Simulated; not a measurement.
# O2S2La2Cu2, PBE: a self-consistent calculation at fixed positions

Program: an electronic-structure code (development build), plane waves with its own PAW datasets. The cell is strained, with displaced atoms. It was generated, and needn't be a real material.

## Input

Lengths are in Å, energies in eV and positions fractional. Keys for the starting density, mixing and convergence are left out.

```yaml
crystal:
  lattice:
    - [3.938519, -0.012275, -0.013453]
    - [-0.012275, 3.931542, -0.001143]
    - [-0.028673, -0.002436, 8.417777]
  atoms:
    - { symbol: O, position: [0.234053, 0.722465, 0.010734] }
    - { symbol: O, position: [0.756224, 0.264616, 0.01373] }
    - { symbol: S, position: [0.255295, 0.238462, 0.65576] }
    - { symbol: S, position: [0.752578, 0.742462, 0.330863] }
    - { symbol: La, position: [0.245098, 0.286282, 0.161051] }
    - { symbol: La, position: [0.753699, 0.73751, 0.845433] }
    - { symbol: Cu, position: [0.246599, 0.757187, 0.47444] }
    - { symbol: Cu, position: [0.719782, 0.244551, 0.476993] }
kpoints:
  mp_grid: { grid: [5, 5, 2], shift: [0.5, 0.0, 0.0] }
magnetization:
  spin_polarized: false
scf:
  occupations: { method: fermi_dirac }
  lower_state_search: "off"
hamiltonian:
  pseudopotentials: { kind: paw }
  xc: pbe
basis:
  ecutwfc: 420
```

## Result

- Free energy: -28700.2862 eV per cell, -3587.5358 eV per atom (its zero depends on the PAW datasets)
- Energy extrapolated to zero smearing: -28700.2862 eV per cell
- Valence electrons: 84
- k-points at the start of the run: 26
- Spin: not polarised

Electrons near each atom are the smooth valence density's integral over a sphere (radii in Å: O 0.95, S 1.32, La 1.40, Cu 1.40). The spheres may overlap, only waves up to 11 Å⁻¹ are summed, and the values aren't ionic charges.

| Atom | Electrons |
|---|---|
| O 1 | 5.75 |
| O 2 | 5.72 |
| S 3 | 5.42 |
| S 4 | 5.56 |
| La 5 | 8.43 |
| La 6 | 8.28 |
| Cu 7 | 18.72 |
| Cu 8 | 18.72 |

Long-wave Fourier components of the smooth valence density, as the integral over the cell of the density times exp(-iG·r), in electrons:

| h k l | d, Å | Re | Im |
|---|---|---|---|
| 0 0 1 | 8.418 | -19.7 | -6.93 |
| 0 0 2 | 4.209 | 33.1 | 8.09 |
| 1 0 0 | 3.938 | -1.73 | -0.34 |
| 0 1 0 | 3.932 | -1.80 | -0.01 |
| 1 0 -1 | 3.577 | 6.64 | 0.54 |
| 0 1 -1 | 3.563 | -0.78 | -0.47 |
| 0 1 1 | 3.561 | -6.15 | 1.40 |
| 1 0 1 | 3.558 | 0.34 | 0.81 |
| 1 0 -2 | 2.886 | 8.84 | 0.53 |
| 0 1 -2 | 2.874 | 12.1 | -0.99 |
| 0 1 2 | 2.872 | -11.3 | 0.48 |
| 1 0 2 | 2.866 | -12.2 | -0.84 |
| 0 0 3 | 2.806 | -19.3 | -13.5 |
| 1 -1 0 | 2.791 | -25.0 | -2.90 |

This state isn't known to be the ground state.
